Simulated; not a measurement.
# Co4Se8, PBE: a self-consistent calculation at fixed positions

Program: an electronic-structure code (development build), plane waves with its own PAW datasets. The cell is strained, with displaced atoms. It was generated, and needn't be a real material.

## Input

Lengths are in Å, energies in eV and positions fractional. Keys for the starting density, mixing and convergence are left out.

```yaml
crystal:
  lattice:
    - [5.844748, 0.018254, -0.102366]
    - [0.018254, 5.991426, 0.031932]
    - [-0.102366, 0.031932, 5.694612]
  atoms:
    - { symbol: Co, position: [0.013365, 0.002527, 0.006123] }
    - { symbol: Co, position: [0.502778, 0.988735, 0.518251] }
    - { symbol: Co, position: [0.488275, 0.503622, 0.010628] }
    - { symbol: Co, position: [0.999011, 0.498967, 0.507204] }
    - { symbol: Se, position: [0.37241, 0.368224, 0.374259] }
    - { symbol: Se, position: [0.113708, 0.612115, 0.875882] }
    - { symbol: Se, position: [0.870344, 0.113142, 0.624677] }
    - { symbol: Se, position: [0.605533, 0.876724, 0.130883] }
    - { symbol: Se, position: [0.609948, 0.628161, 0.620026] }
    - { symbol: Se, position: [0.876103, 0.365633, 0.099725] }
    - { symbol: Se, position: [0.128533, 0.87004, 0.387038] }
    - { symbol: Se, position: [0.370158, 0.119269, 0.87573] }
kpoints:
  mp_grid: { grid: [3, 3, 3], shift: [0.0, 0.0, 0.5] }
magnetization:
  spin_polarized: false
scf:
  occupations: { method: fermi_dirac }
  lower_state_search: "off"
hamiltonian:
  pseudopotentials: { kind: paw }
  xc: pbe
basis:
  ecutwfc: 420
```

## Result

- Free energy: -64260.0103 eV per cell, -5355.0009 eV per atom (its zero depends on the PAW datasets)
- Energy extrapolated to zero smearing: -64259.8477 eV per cell
- Valence electrons: 196
- k-points at the start of the run: 14
- Spin: not polarised

Electrons near each atom are the smooth valence density's integral over a sphere (radii in Å: Co 1.39, Se 1.40). The spheres may overlap, only waves up to 11 Å⁻¹ are summed, and the values aren't ionic charges.

| Atom | Electrons |
|---|---|
| Co 1 | 16.93 |
| Co 2 | 17.10 |
| Co 3 | 16.93 |
| Co 4 | 16.86 |
| Se 5 | 15.08 |
| Se 6 | 15.18 |
| Se 7 | 15.11 |
| Se 8 | 15.07 |
| Se 9 | 15.11 |
| Se 10 | 15.10 |
| Se 11 | 15.11 |
| Se 12 | 15.15 |

Long-wave Fourier components of the smooth valence density, as the integral over the cell of the density times exp(-iG·r), in electrons:

| h k l | d, Å | Re | Im |
|---|---|---|---|
| 0 1 0 | 5.991 | 1.29 | 0.82 |
| 1 0 0 | 5.842 | -1.34 | -4.10 |
| 0 0 1 | 5.692 | 0.24 | 2.47 |
| 1 1 0 | 4.196 | -1.09 | -2.62 |
| 1 -1 0 | 4.169 | -1.96 | 3.68 |
| 1 0 -1 | 4.151 | 2.98 | -3.68 |
| 0 1 1 | 4.149 | -1.65 | -3.38 |
| 0 1 -1 | 4.104 | -1.87 | -4.63 |
| 1 0 1 | 4.006 | 0.23 | 0.46 |
| 1 -1 -1 | 3.418 | 18.0 | 2.71 |
| 1 1 -1 | 3.406 | 19.0 | 0.06 |
| 1 1 1 | 3.349 | 19.3 | -6.23 |
| 1 -1 1 | 3.312 | 17.9 | -4.05 |
| 0 2 0 | 2.995 | 51.4 | 1.13 |

This state isn't known to be the ground state. Spin polarisation was switched off, and a magnetic state may lie much lower.
